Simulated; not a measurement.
# S3MnGa2, r2SCANh: a self-consistent calculation at fixed positions

Program: an electronic-structure code (development build), plane waves with its own PAW datasets. The cell is a crystal's, with a point defect. It was generated, and needn't be a real material.

## Input

Lengths are in Å, energies in eV and positions fractional. Keys for the starting density, mixing and convergence are left out.

```yaml
crystal:
  lattice:
    - [-0.105454, 5.386966, -0.0011]
    - [5.335846, -0.105454, 0.097106]
    - [2.523154, 2.641798, -5.042959]
  atoms:
    - { symbol: S, position: [0.397052, 0.355499, 0.779777] }
    - { symbol: S, position: [0.662115, 0.148422, 0.239132] }
    - { symbol: S, position: [0.841059, 0.861041, 0.776576] }
    - { symbol: Mn, position: [0.253114, 0.758801, 0.496428], spin: 4.5 }
    - { symbol: Ga, position: [0.746846, 0.247846, 0.496932] }
    - { symbol: Ga, position: [0.002052, 0.00919, 0.990903] }
kpoints:
  mp_grid: { grid: [4, 4, 4], shift: [0, 0, 0] }
magnetization:
  spin_polarized: true
scf:
  occupations: { method: fermi_dirac }
hamiltonian:
  pseudopotentials: { kind: paw }
  xc: r2scanh
basis:
  ecutwfc: 500
```

## Result

- Free energy: -14202.6060 eV per cell, -2367.1010 eV per atom (its zero depends on the PAW datasets)
- Energy extrapolated to zero smearing: -14202.6052 eV per cell
- Valence electrons: 59
- k-points at the start of the run: 36
- Spin: collinear
- Total spin moment of the cell: about 5.0 μB

Electrons near each atom are the smooth valence density's integral over a sphere (radii in Å: S 1.32, Mn 1.40, Ga 1.40). The spheres may overlap, only waves up to 11 Å⁻¹ are summed, and the values aren't ionic charges. The spin moments are the program's own, from other spheres that don't overlap.

| Atom | Electrons | Spin moment, μB |
|---|---|---|
| S 1 | 5.40 | 0.02 |
| S 2 | 5.62 | 0.02 |
| S 3 | 5.44 | 0.01 |
| Mn 4 | 13.80 | 4.36 |
| Ga 5 | 12.32 | -0.03 |
| Ga 6 | 12.26 | 0.04 |

Long-wave Fourier components of the smooth valence density, as its integral over the cell times exp(-iG·r), in electrons:

| h k l | d, Å | Re | Im |
|---|---|---|---|
| 0 0 1 | 5.088 | -10.9 | 4.46 |
| 0 1 0 | 4.794 | 14.3 | -2.60 |
| 1 0 0 | 4.760 | 7.07 | 2.99 |
| 1 0 1 | 4.758 | 13.5 | 3.58 |
| 0 1 1 | 4.653 | 6.82 | -4.29 |
| 1 -1 0 | 3.865 | -8.04 | -0.28 |
| 1 1 1 | 3.716 | -14.9 | -0.79 |
| 1 -1 1 | 3.117 | 30.2 | 10.0 |
| 1 -1 -1 | 3.040 | 28.7 | -8.19 |
| 1 1 0 | 3.038 | 28.6 | 6.79 |
| 1 1 2 | 2.965 | 26.5 | -7.08 |
| 0 1 -1 | 2.910 | 10.0 | -1.01 |
| 1 0 -1 | 2.871 | 7.32 | 0.13 |
| 1 0 2 | 2.869 | 10.2 | -3.12 |

This state isn't known to be the ground state.
